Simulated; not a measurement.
# Zr2Pd6B6, PBE: a self-consistent calculation at fixed positions

Program: an electronic-structure code (development build), plane waves with its own PAW datasets. The cell is a known structure type with other elements put in, at an estimated volume. It was generated, and needn't be a real material.

## Input

Lengths are in Å, energies in eV and positions fractional. Keys for the starting density, mixing and convergence are left out.

```yaml
crystal:
  lattice:
    - [3.508783, 0.0, 0.0]
    - [1.754391, -7.155701, 0.0]
    - [0.0, 0.0, -6.477909]
  atoms:
    - { symbol: Zr, position: [0.01166, 0.97668, 0.75] }
    - { symbol: Zr, position: [0.98834, 0.02332, 0.25] }
    - { symbol: Pd, position: [0.17553, 0.64894, 0.44708] }
    - { symbol: Pd, position: [0.82447, 0.35106, 0.94708] }
    - { symbol: Pd, position: [0.82447, 0.35106, 0.55292] }
    - { symbol: Pd, position: [0.17553, 0.64894, 0.05292] }
    - { symbol: Pd, position: [0.66047, 0.67906, 0.75] }
    - { symbol: Pd, position: [0.33953, 0.32094, 0.25] }
    - { symbol: B, position: [0.42602, 0.14796, 0.96752] }
    - { symbol: B, position: [0.57398, 0.85204, 0.46752] }
    - { symbol: B, position: [0.57398, 0.85204, 0.03248] }
    - { symbol: B, position: [0.42602, 0.14796, 0.53248] }
    - { symbol: B, position: [0.26196, 0.47608, 0.75] }
    - { symbol: B, position: [0.73804, 0.52392, 0.25] }
kpoints:
  mp_grid: { grid: [5, 3, 3], shift: [0.0, 0.5, 0.5] }
magnetization:
  spin_polarized: false
scf:
  occupations: { method: fermi_dirac, width: 0.0409 }
  lower_state_search: "off"
hamiltonian:
  pseudopotentials: { kind: paw }
  xc: pbe
basis:
  ecutwfc: 420
```

## Result

- Free energy: -51141.8741 eV per cell, -3652.9910 eV per atom (its zero depends on the PAW datasets)
- Energy extrapolated to zero smearing: -51141.8563 eV per cell
- Valence electrons: 150
- k-points at the start of the run: 16
- Spin: not polarised

Electrons near each atom are the smooth valence density's integral over a sphere (radii in Å: Zr 1.40, Pd 1.40, B 1.15). The spheres may overlap, only waves up to 11 Å⁻¹ are summed, and the values aren't ionic charges.

| Atom | Electrons |
|---|---|
| Zr 1 | 10.19 |
| Zr 2 | 10.19 |
| Pd 3 | 17.75 |
| Pd 4 | 17.75 |
| Pd 5 | 17.75 |
| Pd 6 | 17.75 |
| Pd 7 | 17.91 |
| Pd 8 | 17.91 |
| B 9 | 2.76 |
| B 10 | 2.76 |
| B 11 | 2.76 |
| B 12 | 2.76 |
| B 13 | 2.76 |
| B 14 | 2.76 |

Long-wave Fourier components of the smooth valence density, as its integral over the cell times exp(-iG·r), in electrons:

| h k l | d, Å | Re | Im |
|---|---|---|---|
| 0 1 0 | 7.156 | -31.7 | 0.00 |
| 0 1 1 | 4.802 | -11.8 | 0.00 |
| 0 1 -1 | 4.802 | 11.8 | 0.00 |
| 0 2 0 | 3.578 | -17.1 | 0.00 |
| 1 0 0 | 3.408 | 16.8 | 0.00 |
| 1 1 0 | 3.408 | 16.8 | 0.00 |
| 0 0 2 | 3.239 | 3.75 | 0.00 |
| 0 2 1 | 3.132 | 0.44 | 0.00 |
| 0 2 -1 | 3.132 | -0.44 | 0.00 |
| 1 0 1 | 3.016 | -29.3 | 0.00 |
| 1 0 -1 | 3.016 | 29.3 | 0.00 |
| 1 1 1 | 3.016 | 29.3 | 0.00 |
| 1 1 -1 | 3.016 | -29.3 | 0.00 |
| 0 1 2 | 2.951 | -17.6 | 0.00 |

This state isn't known to be the ground state.
